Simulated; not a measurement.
# Re2Li2S8Te4, a composed functional: a self-consistent calculation at fixed positions

Program: an electronic-structure code (development build), plane waves with its own PAW datasets. The cell is a known structure type with other elements put in, at an estimated volume. It was generated, and needn't be a real material.

## Input

Lengths are in Å, energies in eV and positions fractional. Keys for the starting density, mixing and convergence are left out.

```yaml
crystal:
  lattice:
    - [-5.53289205, 0.0, 0.0]
    - [2.76644652, 0.0, 11.02314685]
    - [2.76644652, 6.22586032, 0.0]
  atoms:
    - { symbol: Re, position: [0.625, 0.25, 0.25] }
    - { symbol: Re, position: [0.375, 0.75, 0.75] }
    - { symbol: Li, position: [0.125, 0.25, 0.25] }
    - { symbol: Li, position: [0.875, 0.75, 0.75] }
    - { symbol: S, position: [0.55626, 0.35648, 0.44028] }
    - { symbol: S, position: [0.80022, 0.35648, 0.05972] }
    - { symbol: S, position: [0.2595, 0.14352, 0.05972] }
    - { symbol: S, position: [0.88402, 0.14352, 0.44028] }
    - { symbol: S, position: [0.44374, 0.64352, 0.55972] }
    - { symbol: S, position: [0.19978, 0.64352, 0.94028] }
    - { symbol: S, position: [0.7405, 0.85648, 0.94028] }
    - { symbol: S, position: [0.11598, 0.85648, 0.55972] }
    - { symbol: Te, position: [0.4466, 0.8932, 0.25] }
    - { symbol: Te, position: [0.8034, 0.6068, 0.25] }
    - { symbol: Te, position: [0.5534, 0.1068, 0.75] }
    - { symbol: Te, position: [0.1966, 0.3932, 0.75] }
kpoints:
  mp_grid: { grid: [4, 2, 3], shift: [0.0, 0.5, 0.5] }
magnetization:
  spin_polarized: false
scf:
  occupations: { method: fermi_dirac, width: 0.0883 }
  lower_state_search: "off"
hamiltonian:
  pseudopotentials: { kind: paw }
  xc:
    exchange: { pbe: { weight: 1.0, kappa: 0.981, mu: 0.1409 } }
    correlation: lyp
basis:
  ecutwfc: 420
```

## Result

- Free energy: -56602.8700 eV per cell, -3537.6794 eV per atom (its zero depends on the PAW datasets)
- Energy extrapolated to zero smearing: -56602.6753 eV per cell
- Valence electrons: 148
- k-points at the start of the run: 12
- Spin: not polarised

Electrons near each atom are the smooth valence density's integral over a sphere (radii in Å: Re 1.40, Li 1.40, S 1.32, Te 1.40). The spheres may overlap, only waves up to 11 Å⁻¹ are summed, and the values aren't ionic charges.

| Atom | Electrons |
|---|---|
| Re 1 | 14.88 |
| Re 2 | 14.88 |
| Li 3 | 3.39 |
| Li 4 | 3.39 |
| S 5 | 5.58 |
| S 6 | 5.58 |
| S 7 | 5.58 |
| S 8 | 5.58 |
| S 9 | 5.58 |
| S 10 | 5.58 |
| S 11 | 5.58 |
| S 12 | 5.58 |
| Te 13 | 13.87 |
| Te 14 | 13.87 |
| Te 15 | 13.87 |
| Te 16 | 13.87 |

Long-wave Fourier components of the smooth valence density, as its integral over the cell times exp(-iG·r), in electrons:

| h k l | d, Å | Re | Im |
|---|---|---|---|
| 0 2 0 | 5.512 | -26.0 | 0.00 |
| 0 1 -1 | 5.421 | 7.00 | 0.00 |
| 0 1 1 | 5.421 | -7.00 | 0.00 |
| 1 -1 0 | 4.928 | -28.4 | 0.00 |
| 1 0 0 | 4.928 | -28.4 | 0.00 |
| 1 0 -1 | 4.928 | -28.4 | 0.00 |
| 1 -1 -1 | 4.928 | 28.4 | 0.00 |
| 1 -2 0 | 4.165 | -8.27 | 0.00 |
| 1 1 0 | 4.165 | -8.27 | 0.00 |
| 1 1 -1 | 4.165 | 8.27 | 0.00 |
| 1 -2 -1 | 4.165 | -8.27 | 0.00 |
| 1 2 0 | 3.323 | 22.7 | 0.00 |
| 1 2 -1 | 3.323 | 22.7 | 0.00 |
| 1 -3 0 | 3.323 | 22.7 | 0.00 |

This state isn't known to be the ground state.
